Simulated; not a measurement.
# Ag5Ba2LaS6, PBE: a self-consistent calculation at fixed positions

Program: an electronic-structure code (development build), plane waves with its own PAW datasets. The cell is strained, with displaced atoms. It was generated, and needn't be a real material.

## Input

Lengths are in Å, energies in eV and positions fractional. Keys for the starting density, mixing and convergence are left out.

```yaml
crystal:
  lattice:
    - [0.003677, 4.154981, -0.132052]
    - [6.771141, -2.071444, 0.018361]
    - [0.992271, 0.349716, -10.885196]
  atoms:
    - { symbol: Ag, position: [0.065018, 0.034556, 0.76116] }
    - { symbol: Ag, position: [0.991815, 0.968857, 0.256505] }
    - { symbol: Ag, position: [0.982642, 0.003064, 0.997975] }
    - { symbol: Ba, position: [0.218753, 0.473564, 0.314166] }
    - { symbol: Ba, position: [0.734598, 0.484514, 0.707545] }
    - { symbol: La, position: [0.493067, 0.021767, 0.49713] }
    - { symbol: S, position: [0.207284, 0.304661, 0.879842] }
    - { symbol: S, position: [0.839685, 0.649327, 0.121227] }
    - { symbol: S, position: [0.157286, 0.259826, 0.552124] }
    - { symbol: S, position: [0.865029, 0.708844, 0.453961] }
    - { symbol: Ag, position: [0.33243, 0.684919, 0.97625] }
    - { symbol: Ag, position: [0.643354, 0.267062, 0.043847] }
    - { symbol: S, position: [0.425135, 0.8443, 0.75368] }
    - { symbol: S, position: [0.582217, 0.174286, 0.264793] }
kpoints:
  mp_grid: { grid: [5, 3, 2], shift: [0.0, 0.0, 0.5] }
magnetization:
  spin_polarized: false
scf:
  occupations: { method: fermi_dirac }
  lower_state_search: "off"
hamiltonian:
  pseudopotentials: { kind: paw }
  xc: pbe
basis:
  ecutwfc: 420
```

## Result

- Free energy: -61526.8592 eV per cell, -4394.7757 eV per atom (its zero depends on the PAW datasets)
- Energy extrapolated to zero smearing: -61526.8589 eV per cell
- Valence electrons: 162
- k-points at the start of the run: 15
- Spin: not polarised

Electrons near each atom are the smooth valence density's integral over a sphere (radii in Å: Ag 1.40, Ba 1.40, La 1.40, S 1.32). The spheres may overlap, only waves up to 11 Å⁻¹ are summed, and the values aren't ionic charges.

| Atom | Electrons |
|---|---|
| Ag 1 | 18.39 |
| Ag 2 | 18.11 |
| Ag 3 | 18.21 |
| Ba 4 | 7.46 |
| Ba 5 | 7.43 |
| La 6 | 8.33 |
| S 7 | 5.55 |
| S 8 | 5.34 |
| S 9 | 5.53 |
| S 10 | 5.37 |
| Ag 11 | 18.04 |
| Ag 12 | 18.05 |
| S 13 | 5.46 |
| S 14 | 5.55 |

Long-wave Fourier components of the smooth valence density, as the integral over the cell of the density times exp(-iG·r), in electrons:

| h k l | d, Å | Re | Im |
|---|---|---|---|
| 0 0 1 | 10.861 | 35.7 | -1.64 |
| 0 1 0 | 6.741 | 34.5 | -6.31 |
| 0 1 1 | 5.996 | 3.70 | 1.07 |
| 0 1 -1 | 5.492 | 3.74 | -0.52 |
| 0 0 2 | 5.431 | 9.54 | 2.87 |
| 0 1 2 | 4.447 | -20.5 | 3.86 |
| 0 1 -2 | 4.040 | -3.91 | -1.97 |
| 1 -1 0 | 3.970 | 21.7 | -5.15 |
| 1 0 0 | 3.960 | 22.2 | -5.66 |
| 1 0 1 | 3.833 | 14.5 | -1.54 |
| 1 -1 1 | 3.768 | -3.52 | 7.09 |
| 1 -1 -1 | 3.691 | 3.97 | 0.89 |
| 0 0 3 | 3.620 | 29.7 | -5.28 |
| 1 0 -1 | 3.618 | -9.75 | 1.79 |

This state isn't known to be the ground state.
